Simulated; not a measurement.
# TiRb2Cl6Pb, a composed functional: a self-consistent calculation at fixed positions

Program: an electronic-structure code (development build), plane waves with its own PAW datasets. The cell is a crystal's, with a point defect. It was generated, and needn't be a real material.

## Input

Lengths are in Å, energies in eV and positions fractional. Keys for the starting density, mixing and convergence are left out.

```yaml
crystal:
  lattice:
    - [-0.301283, 5.302062, 5.169675]
    - [5.045605, -0.13711, 5.005502]
    - [5.103434, 5.195718, -0.194939]
  atoms:
    - { symbol: Ti, position: [0.000157, 0.013216, 0.022532] }
    - { symbol: Rb, position: [0.23086, 0.216962, 0.264306] }
    - { symbol: Rb, position: [0.740491, 0.75137, 0.74203] }
    - { symbol: Cl, position: [0.801335, 0.243047, 0.224446] }
    - { symbol: Cl, position: [0.273531, 0.749806, 0.214255] }
    - { symbol: Cl, position: [0.230802, 0.747098, 0.760853] }
    - { symbol: Cl, position: [0.733819, 0.233829, 0.769979] }
    - { symbol: Cl, position: [0.261919, 0.20094, 0.752597] }
    - { symbol: Cl, position: [0.791231, 0.744056, 0.218148] }
    - { symbol: Pb, position: [0.434936, 0.576253, 0.420401] }
kpoints:
  mp_grid: { grid: [3, 3, 3], shift: [0.5, 0.5, 0.5] }
magnetization:
  spin_polarized: false
scf:
  occupations: { method: fermi_dirac }
  lower_state_search: "off"
hamiltonian:
  pseudopotentials: { kind: paw }
  xc: { exchange: slater, correlation: pbe }
basis:
  ecutwfc: 420
```

## Result

- Free energy: -26354.9539 eV per cell, -2635.4954 eV per atom (its zero depends on the PAW datasets)
- Energy extrapolated to zero smearing: -26354.8202 eV per cell
- Valence electrons: 86
- k-points at the start of the run: 14
- Spin: not polarised

Electrons near each atom are the smooth valence density's integral over a sphere (radii in Å: Ti 1.40, Rb 1.40, Cl 1.28, Pb 1.40). The spheres may overlap, only waves up to 11 Å⁻¹ are summed, and the values aren't ionic charges.

| Atom | Electrons |
|---|---|
| Ti 1 | 10.91 |
| Rb 2 | 7.41 |
| Rb 3 | 7.41 |
| Cl 4 | 6.22 |
| Cl 5 | 6.71 |
| Cl 6 | 6.13 |
| Cl 7 | 6.09 |
| Cl 8 | 6.16 |
| Cl 9 | 6.15 |
| Pb 10 | 12.53 |

Long-wave Fourier components of the smooth valence density, as its integral over the cell times exp(-iG·r), in electrons:

| h k l | d, Å | Re | Im |
|---|---|---|---|
| 1 0 0 | 6.272 | 2.26 | -4.85 |
| 0 0 1 | 6.108 | 3.71 | -6.43 |
| 0 1 0 | 6.010 | 3.80 | 4.73 |
| 1 1 1 | 5.806 | -1.22 | -6.72 |
| 1 0 1 | 5.313 | 14.6 | 4.50 |
| 0 1 1 | 5.212 | 18.1 | 0.17 |
| 1 1 0 | 5.176 | 18.8 | -4.55 |
| 1 -1 0 | 3.810 | 15.6 | 6.48 |
| 1 0 -1 | 3.806 | 19.6 | 4.51 |
| 0 1 -1 | 3.723 | 15.1 | -6.58 |
| 2 1 1 | 3.692 | 14.9 | 6.48 |
| 1 1 2 | 3.637 | 14.3 | 5.93 |
| 1 2 1 | 3.552 | 17.8 | -1.50 |
| 1 -1 -1 | 3.248 | -3.98 | -0.79 |

This state isn't known to be the ground state.
